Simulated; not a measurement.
# Hf2Ge4, a composed functional: a self-consistent calculation at fixed positions

Program: an electronic-structure code (development build), plane waves with its own PAW datasets. The cell is a known structure type with other elements put in, at an estimated volume, with no exact symmetry. It was generated, and needn't be a real material.

## Input

Lengths are in Å, energies in eV and positions fractional. Keys for the starting density, mixing and convergence are left out.

```yaml
crystal:
  lattice:
    - [3.93884901, 0.04143478, 0.03195336]
    - [1.88795445, -7.6664192, -0.20813589]
    - [-0.03165596, -0.11291612, -3.88740782]
  atoms:
    - { symbol: Hf, position: [0.093149, 0.794528, 0.7457] }
    - { symbol: Hf, position: [0.919465, 0.216327, 0.247635] }
    - { symbol: Ge, position: [0.753529, 0.494377, 0.76216] }
    - { symbol: Ge, position: [0.241709, 0.507437, 0.223427] }
    - { symbol: Ge, position: [0.459968, 0.124503, 0.801969] }
    - { symbol: Ge, position: [0.569083, 0.863679, 0.252182] }
kpoints:
  mp_grid: { grid: [5, 3, 5], shift: [0.5, 0.0, 0.5] }
magnetization:
  spin_polarized: false
scf:
  occupations: { method: cold, width: 0.0354 }
  lower_state_search: "off"
hamiltonian:
  pseudopotentials: { kind: paw }
  xc: { exchange: { rpw86: 0.25, rpbe: 0.75 }, correlation: pbesol }
basis:
  ecutwfc: 420
```

## Result

- Free energy: -48779.4377 eV per cell, -8129.9063 eV per atom (its zero depends on the PAW datasets)
- Energy extrapolated to zero smearing: -48779.4375 eV per cell
- Valence electrons: 108
- k-points at the start of the run: 38
- Spin: not polarised

Electrons near each atom are the smooth valence density's integral over a sphere (radii in Å: Hf 1.40, Ge 1.40). The spheres may overlap, only waves up to 11 Å⁻¹ are summed, and the values aren't ionic charges.

| Atom | Electrons |
|---|---|
| Hf 1 | 23.91 |
| Hf 2 | 23.89 |
| Ge 3 | 12.95 |
| Ge 4 | 12.96 |
| Ge 5 | 13.04 |
| Ge 6 | 13.03 |

Long-wave Fourier components of the smooth valence density, as its integral over the cell times exp(-iG·r), in electrons:

| h k l | d, Å | Re | Im |
|---|---|---|---|
| 0 1 0 | 7.676 | 3.44 | 0.41 |
| 0 0 1 | 3.882 | 5.82 | -0.46 |
| 0 2 0 | 3.838 | -14.8 | 2.04 |
| 1 0 0 | 3.833 | 14.3 | 0.54 |
| 1 1 0 | 3.796 | 8.83 | -1.02 |
| 0 1 1 | 3.548 | -21.6 | -1.92 |
| 0 1 -1 | 3.386 | 20.3 | -4.47 |
| 1 -1 0 | 3.152 | -20.0 | 1.03 |
| 1 2 0 | 3.091 | -24.1 | 2.05 |
| 0 2 1 | 2.812 | 3.45 | -1.04 |
| 1 0 -1 | 2.769 | -7.51 | -0.20 |
| 1 1 -1 | 2.715 | 10.1 | -0.82 |
| 1 1 1 | 2.713 | -15.2 | 4.58 |
| 1 0 1 | 2.688 | 1.83 | -2.26 |

This state isn't known to be the ground state.
